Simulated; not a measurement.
# La3OsO10, PBE: a self-consistent calculation at fixed positions

Program: an electronic-structure code (development build), plane waves with its own PAW datasets. The cell is a crystal's, with a point defect. It was generated, and needn't be a real material.

## Input

Lengths are in Å, energies in eV and positions fractional. Keys for the starting density, mixing and convergence are left out.

```yaml
crystal:
  lattice:
    - [4.123781, 4.119137, 0.120312]
    - [3.981483, -3.977768, 0.147378]
    - [2.889493, 0.075424, -6.192342]
  atoms:
    - { symbol: La, position: [0.518123, 0.499517, 0.00019] }
    - { symbol: La, position: [0.226836, 0.777343, 0.493148] }
    - { symbol: La, position: [0.711919, 0.251948, 0.527528] }
    - { symbol: Os, position: [0.146701, 0.118364, 0.831518] }
    - { symbol: O, position: [0.855948, 0.871621, 0.881438] }
    - { symbol: O, position: [0.107136, 0.100352, 0.090055] }
    - { symbol: O, position: [0.355459, 0.931151, 0.782311] }
    - { symbol: O, position: [0.115225, 0.631144, 0.197218] }
    - { symbol: O, position: [0.583044, 0.075345, 0.263525] }
    - { symbol: O, position: [0.90459, 0.342969, 0.813014] }
    - { symbol: O, position: [0.40531, 0.407337, 0.707235] }
    - { symbol: O, position: [0.621176, 0.578424, 0.274936] }
    - { symbol: O, position: [0.17511, 0.152682, 0.5218] }
    - { symbol: O, position: [0.807905, 0.781018, 0.481876] }
kpoints:
  mp_grid: { grid: [3, 4, 3], shift: [0.5, 0.5, 0.0] }
magnetization:
  spin_polarized: false
scf:
  occupations: { method: fermi_dirac }
  lower_state_search: "off"
hamiltonian:
  pseudopotentials: { kind: paw }
  xc: pbe
basis:
  ecutwfc: 420
```

## Result

- Free energy: -35807.2115 eV per cell, -2557.6580 eV per atom (its zero depends on the PAW datasets)
- Energy extrapolated to zero smearing: -35806.9938 eV per cell
- Valence electrons: 109
- k-points at the start of the run: 18
- Spin: not polarised

Electrons near each atom are the smooth valence density's integral over a sphere (radii in Å: La 1.40, Os 1.40, O 0.95). The spheres may overlap, only waves up to 11 Å⁻¹ are summed, and the values aren't ionic charges.

| Atom | Electrons |
|---|---|
| La 1 | 8.16 |
| La 2 | 8.24 |
| La 3 | 8.25 |
| Os 4 | 16.69 |
| O 5 | 5.47 |
| O 6 | 5.72 |
| O 7 | 5.96 |
| O 8 | 5.38 |
| O 9 | 5.41 |
| O 10 | 5.67 |
| O 11 | 5.74 |
| O 12 | 5.50 |
| O 13 | 5.69 |
| O 14 | 5.36 |

Long-wave Fourier components of the smooth valence density, as its integral over the cell times exp(-iG·r), in electrons:

| h k l | d, Å | Re | Im |
|---|---|---|---|
| 0 0 1 | 6.284 | -1.72 | 13.2 |
| 1 0 0 | 5.564 | 3.65 | -9.68 |
| 0 1 0 | 5.407 | 9.08 | -8.28 |
| 1 0 1 | 4.966 | 14.4 | 3.23 |
| 0 1 1 | 4.816 | 13.0 | 5.28 |
| 1 -1 0 | 4.046 | 16.3 | -9.30 |
| 1 1 1 | 3.960 | 13.8 | -6.87 |
| 1 1 0 | 3.728 | 8.89 | -12.2 |
| 1 0 -1 | 3.659 | -5.54 | -10.4 |
| 0 1 -1 | 3.629 | -12.6 | -11.4 |
| 1 -1 1 | 3.415 | 11.4 | 13.1 |
| 1 -1 -1 | 3.389 | 10.9 | -6.52 |
| 1 0 2 | 3.171 | 0.34 | 8.36 |
| 0 0 2 | 3.142 | -4.59 | 8.91 |

This state isn't known to be the ground state.
